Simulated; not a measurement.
# O3PbTi, BLYP: a self-consistent calculation at fixed positions

Program: an electronic-structure code (development build), plane waves with its own PAW datasets. The cell is strained, with displaced atoms. It was generated, and needn't be a real material.

## Input

Lengths are in Å, energies in eV and positions fractional. Keys for the starting density, mixing and convergence are left out.

```yaml
crystal:
  lattice:
    - [3.87201094, 0.01237055, 0.03088954]
    - [0.01237055, 3.85081973, 0.01964707]
    - [0.03271653, 0.02080912, 4.14673803]
  atoms:
    - { symbol: O, position: [0.50685386, 0.98840593, 0.62413591] }
    - { symbol: O, position: [0.99718023, 0.51202383, 0.60992898] }
    - { symbol: O, position: [0.51063323, 0.5007649, 0.11706487] }
    - { symbol: Pb, position: [0.98647737, 0.0010522, 0.00503675] }
    - { symbol: Ti, position: [0.5002944, 0.50526893, 0.5149133] }
kpoints:
  mp_grid: { grid: [5, 5, 4], shift: [0.5, 0.5, 0.5] }
magnetization:
  spin_polarized: false
scf:
  occupations: { method: fermi_dirac, width: 0.0224 }
  lower_state_search: "off"
hamiltonian:
  pseudopotentials: { kind: paw }
  xc: blyp
basis:
  ecutwfc: 420
```

## Result

- Free energy: -16152.6854 eV per cell, -3230.5371 eV per atom (its zero depends on the PAW datasets)
- Energy extrapolated to zero smearing: -16152.6854 eV per cell
- Valence electrons: 44
- k-points at the start of the run: 50
- Spin: not polarised

Electrons near each atom are the smooth valence density's integral over a sphere (radii in Å: O 0.95, Pb 1.40, Ti 1.40). The spheres may overlap, only waves up to 11 Å⁻¹ are summed, and the values aren't ionic charges.

| Atom | Electrons |
|---|---|
| O 1 | 5.74 |
| O 2 | 5.74 |
| O 3 | 5.81 |
| Pb 4 | 11.87 |
| Ti 5 | 12.50 |

Long-wave Fourier components of the smooth valence density, as the integral over the cell of the density times exp(-iG·r), in electrons:

| h k l | d, Å | Re | Im |
|---|---|---|---|
| 0 0 1 | 4.146 | -3.06 | 3.99 |
| 1 0 0 | 3.872 | -4.38 | 1.44 |
| 0 1 0 | 3.851 | -4.36 | 1.01 |
| 1 0 1 | 2.852 | 10.5 | 2.35 |
| 0 1 1 | 2.836 | 10.5 | 1.59 |
| 1 0 -1 | 2.808 | 10.2 | -1.15 |
| 0 1 -1 | 2.808 | 11.3 | -3.05 |
| 1 1 0 | 2.739 | 9.16 | 0.09 |
| 1 -1 0 | 2.722 | 9.13 | 0.66 |
| 1 1 1 | 2.305 | 7.61 | -6.68 |
| 1 -1 1 | 2.280 | 7.42 | -6.82 |
| 1 -1 -1 | 2.271 | 7.85 | 6.99 |
| 1 1 -1 | 2.266 | 7.81 | 7.23 |
| 0 0 2 | 2.073 | 10.4 | -10.8 |

This state isn't known to be the ground state.
